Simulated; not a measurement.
# Ni10Ga2, a composed functional: a self-consistent calculation at fixed positions

Program: an electronic-structure code (development build), plane waves with its own PAW datasets. The cell is a slab in vacuum. It was generated, and needn't be a real material.

## Input

Lengths are in Å, energies in eV and positions fractional. Keys for the starting density, mixing and convergence are left out.

```yaml
crystal:
  lattice:
    - [4.817648, 0.0, 0.0]
    - [0.00813, -3.905851, 0.0]
    - [0.0, 0.0, 16.627428]
  atoms:
    - { symbol: Ni, position: [0.094355, 0.507711, 0.20688], spin: 2.0 }
    - { symbol: Ni, position: [0.594655, 0.487408, 0.464477], spin: 2.0 }
    - { symbol: Ni, position: [0.346479, 0.493671, 0.077639], spin: 2.0 }
    - { symbol: Ni, position: [0.816216, 0.505589, 0.335947], spin: 2.0 }
    - { symbol: Ni, position: [0.833925, 0.502543, 0.080848], spin: 2.0 }
    - { symbol: Ni, position: [0.336192, 0.517148, 0.3322], spin: 2.0 }
    - { symbol: Ni, position: [0.055127, 0.003941, 0.123493], spin: 2.0 }
    - { symbol: Ni, position: [0.587732, 0.978263, 0.384885], spin: 2.0 }
    - { symbol: Ni, position: [0.565335, 0.970835, 0.041993], spin: 2.0 }
    - { symbol: Ni, position: [0.068054, 0.986015, 0.290818], spin: 2.0 }
    - { symbol: Ga, position: [0.590227, 0.986603, 0.210771] }
    - { symbol: Ga, position: [0.073188, 0.01302, 0.458469] }
kpoints:
  mp_grid: { grid: [4, 5, 1], shift: [0.5, 0.5, 0.0] }
magnetization:
  spin_polarized: true
scf:
  occupations: { method: fermi_dirac }
hamiltonian:
  pseudopotentials: { kind: paw }
  xc:
    exchange: { pbe: { weight: 1.0, kappa: 0.712, mu: 0.2547 } }
    correlation: pbe
basis:
  ecutwfc: 420
```

## Result

- Free energy: -66107.4568 eV per cell, -5508.9547 eV per atom (its zero depends on the PAW datasets)
- Energy extrapolated to zero smearing: -66107.1698 eV per cell
- Valence electrons: 206
- k-points at the start of the run: 10
- Spin: collinear

Electrons near each atom are the smooth valence density's integral over a sphere (radii in Å: Ni 1.38, Ga 1.40). The spheres may overlap, only waves up to 11 Å⁻¹ are summed, and the values aren't ionic charges. The spin moments are the program's own, from other spheres that don't overlap.

| Atom | Electrons | Spin moment, μB |
|---|---|---|
| Ni 1 | 17.81 | 0.56 |
| Ni 2 | 17.39 | 0.56 |
| Ni 3 | 17.73 | 0.69 |
| Ni 4 | 17.89 | 0.52 |
| Ni 5 | 17.76 | 0.63 |
| Ni 6 | 17.82 | 0.53 |
| Ni 7 | 17.74 | 0.51 |
| Ni 8 | 17.81 | 0.43 |
| Ni 9 | 17.50 | 0.72 |
| Ni 10 | 17.81 | 0.40 |
| Ga 11 | 11.76 | -0.01 |
| Ga 12 | 11.70 | -0.01 |

Long-wave Fourier components of the smooth valence density, as its integral over the cell times exp(-iG·r), in electrons:

| h k l | d, Å | Re | Im |
|---|---|---|---|
| 0 0 1 | 16.627 | 3.56 | -131 |
| 0 0 2 | 8.314 | 4.69 | -0.33 |
| 0 0 3 | 5.543 | 15.8 | -57.1 |
| 1 0 0 | 4.818 | -0.81 | 5.30 |
| 1 0 1 | 4.627 | 3.58 | -20.6 |
| 1 0 -1 | 4.627 | 11.4 | 5.52 |
| 1 0 2 | 4.168 | -42.3 | 0.52 |
| 1 0 -2 | 4.168 | -21.4 | 35.3 |
| 0 0 4 | 4.157 | -15.4 | -34.3 |
| 0 1 0 | 3.906 | -10.1 | 7.15 |
| 0 1 1 | 3.802 | 7.73 | 8.32 |
| 0 1 -1 | 3.802 | -3.93 | -5.37 |
| 1 0 3 | 3.636 | -2.13 | 30.5 |
| 1 0 -3 | 3.636 | -35.6 | -16.9 |

This state isn't known to be the ground state.
